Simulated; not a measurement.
# Rh4Si4, r2SCAN: a self-consistent calculation at fixed positions

Program: an electronic-structure code (development build), plane waves with its own PAW datasets. The cell is strained, with displaced atoms. It was generated, and needn't be a real material.

## Input

Lengths are in Å, energies in eV and positions fractional. Keys for the starting density, mixing and convergence are left out.

```yaml
crystal:
  lattice:
    - [4.565456, 0.062701, -0.213756]
    - [0.062428, 4.653895, 0.032115]
    - [1.925968, 0.064635, 4.883092]
  atoms:
    - { symbol: Rh, position: [0.210462, 0.868861, 0.096654] }
    - { symbol: Rh, position: [0.332395, 0.335112, 0.464153] }
    - { symbol: Rh, position: [0.834684, 0.117002, 0.93446] }
    - { symbol: Rh, position: [0.731054, 0.599743, 0.567484] }
    - { symbol: Si, position: [0.195302, 0.817801, 0.623959] }
    - { symbol: Si, position: [0.272729, 0.333126, 0.897377] }
    - { symbol: Si, position: [0.904538, 0.13472, 0.402732] }
    - { symbol: Si, position: [0.746734, 0.675265, 0.122287] }
kpoints:
  mp_grid: { grid: [4, 4, 4], shift: [0.5, 0.0, 0.0] }
magnetization:
  spin_polarized: false
scf:
  occupations: { method: gaussian, width: 0.0123 }
  lower_state_search: "off"
hamiltonian:
  pseudopotentials: { kind: paw }
  xc: r2scan
basis:
  ecutwfc: 500
```

## Result

- Free energy: -28219.6277 eV per cell, -3527.4535 eV per atom (its zero depends on the PAW datasets)
- Energy extrapolated to zero smearing: -28219.6275 eV per cell
- Valence electrons: 84
- k-points at the start of the run: 32
- Spin: not polarised

Electrons near each atom are the smooth valence density's integral over a sphere (radii in Å: Rh 1.40, Si 1.40). The spheres may overlap, only waves up to 11 Å⁻¹ are summed, and the values aren't ionic charges.

| Atom | Electrons |
|---|---|
| Rh 1 | 17.00 |
| Rh 2 | 16.88 |
| Rh 3 | 16.93 |
| Rh 4 | 16.76 |
| Si 5 | 3.90 |
| Si 6 | 4.12 |
| Si 7 | 4.20 |
| Si 8 | 3.95 |

Long-wave Fourier components of the smooth valence density, as the integral over the cell of the density times exp(-iG·r), in electrons:

| h k l | d, Å | Re | Im |
|---|---|---|---|
| 0 0 1 | 4.967 | -2.17 | 0.34 |
| 0 1 0 | 4.652 | 1.73 | -2.52 |
| 1 0 0 | 4.325 | 4.10 | -0.58 |
| 1 0 1 | 3.954 | -0.71 | 0.42 |
| 0 1 1 | 3.423 | 30.4 | -0.44 |
| 0 1 -1 | 3.369 | 23.8 | 7.09 |
| 1 1 0 | 3.200 | 9.94 | -2.33 |
| 1 -1 0 | 3.136 | 12.0 | -6.15 |
| 1 1 1 | 3.060 | 25.4 | -3.37 |
| 1 -1 1 | 2.968 | -27.4 | 11.3 |
| 1 0 -1 | 2.839 | 25.3 | -1.46 |
| 1 0 2 | 2.536 | -4.28 | 1.47 |
| 0 0 2 | 2.484 | 23.5 | -4.69 |
| 1 1 -1 | 2.428 | 19.8 | 0.45 |

This state isn't known to be the ground state.
